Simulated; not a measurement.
# Ti2Co4O8, r2SCAN: a self-consistent calculation at fixed positions

Program: an electronic-structure code (development build), plane waves with its own PAW datasets. The cell is a known structure type with other elements put in, at an estimated volume. It was generated, and needn't be a real material.

## Input

Lengths are in Å, energies in eV and positions fractional. Keys for the starting density, mixing and convergence are left out.

```yaml
crystal:
  lattice:
    - [0.0, 3.91169688, 3.91169688]
    - [3.91169688, 0.0, 3.91169688]
    - [3.91169688, 3.91169688, 0.0]
  atoms:
    - { symbol: Ti, position: [0.125, 0.125, 0.125] }
    - { symbol: Ti, position: [0.875, 0.875, 0.875] }
    - { symbol: Co, position: [0.5, 0.5, 0.5] }
    - { symbol: Co, position: [0.0, 0.5, 0.5] }
    - { symbol: Co, position: [0.5, 0.5, 0.0] }
    - { symbol: Co, position: [0.5, 0.0, 0.5] }
    - { symbol: O, position: [0.264, 0.264, 0.264] }
    - { symbol: O, position: [0.292, 0.736, 0.736] }
    - { symbol: O, position: [0.264, 0.264, 0.708] }
    - { symbol: O, position: [0.736, 0.292, 0.736] }
    - { symbol: O, position: [0.708, 0.264, 0.264] }
    - { symbol: O, position: [0.736, 0.736, 0.736] }
    - { symbol: O, position: [0.264, 0.708, 0.264] }
    - { symbol: O, position: [0.736, 0.736, 0.292] }
kpoints:
  mp_grid: { grid: [4, 4, 4], shift: [0.0, 0.0, 0.0] }
magnetization:
  spin_polarized: false
scf:
  occupations: { method: tetrahedron }
  lower_state_search: "off"
hamiltonian:
  pseudopotentials: { kind: paw }
  xc: r2scan
basis:
  ecutwfc: 500
```

## Result

- Free energy: -30084.7622 eV per cell, -2148.9116 eV per atom (its zero depends on the PAW datasets)
- Valence electrons: 140
- k-points at the start of the run: 8
- Spin: not polarised

Electrons near each atom are the smooth valence density's integral over a sphere (radii in Å: Ti 1.40, Co 1.39, O 0.95). The spheres may overlap, only waves up to 11 Å⁻¹ are summed, and the values aren't ionic charges.

| Atom | Electrons |
|---|---|
| Ti 1 | 12.10 |
| Ti 2 | 12.10 |
| Co 3 | 18.70 |
| Co 4 | 18.70 |
| Co 5 | 18.70 |
| Co 6 | 18.70 |
| O 7 | 5.92 |
| O 8 | 5.92 |
| O 9 | 5.92 |
| O 10 | 5.92 |
| O 11 | 5.92 |
| O 12 | 5.92 |
| O 13 | 5.92 |
| O 14 | 5.92 |

Long-wave Fourier components of the smooth valence density, as its integral over the cell times exp(-iG·r), in electrons:

| h k l | d, Å | Re | Im |
|---|---|---|---|
| 0 0 1 | 4.517 | -21.7 | 0.00 |
| 0 1 0 | 4.517 | -21.7 | 0.00 |
| 1 0 0 | 4.517 | -21.7 | 0.00 |
| 1 1 1 | 4.517 | 21.7 | 0.00 |
| 0 1 -1 | 2.766 | 14.6 | 0.00 |
| 1 0 -1 | 2.766 | 14.6 | 0.00 |
| 1 1 2 | 2.766 | -14.6 | 0.00 |
| 1 -1 0 | 2.766 | 14.6 | 0.00 |
| 1 2 1 | 2.766 | -14.6 | 0.00 |
| 2 1 1 | 2.766 | -14.6 | 0.00 |
| 0 1 2 | 2.359 | -29.0 | 0.00 |
| 0 2 1 | 2.359 | -29.0 | 0.00 |
| 1 0 2 | 2.359 | -29.0 | 0.00 |
| 1 1 -1 | 2.359 | 29.0 | 0.00 |

This state isn't known to be the ground state.
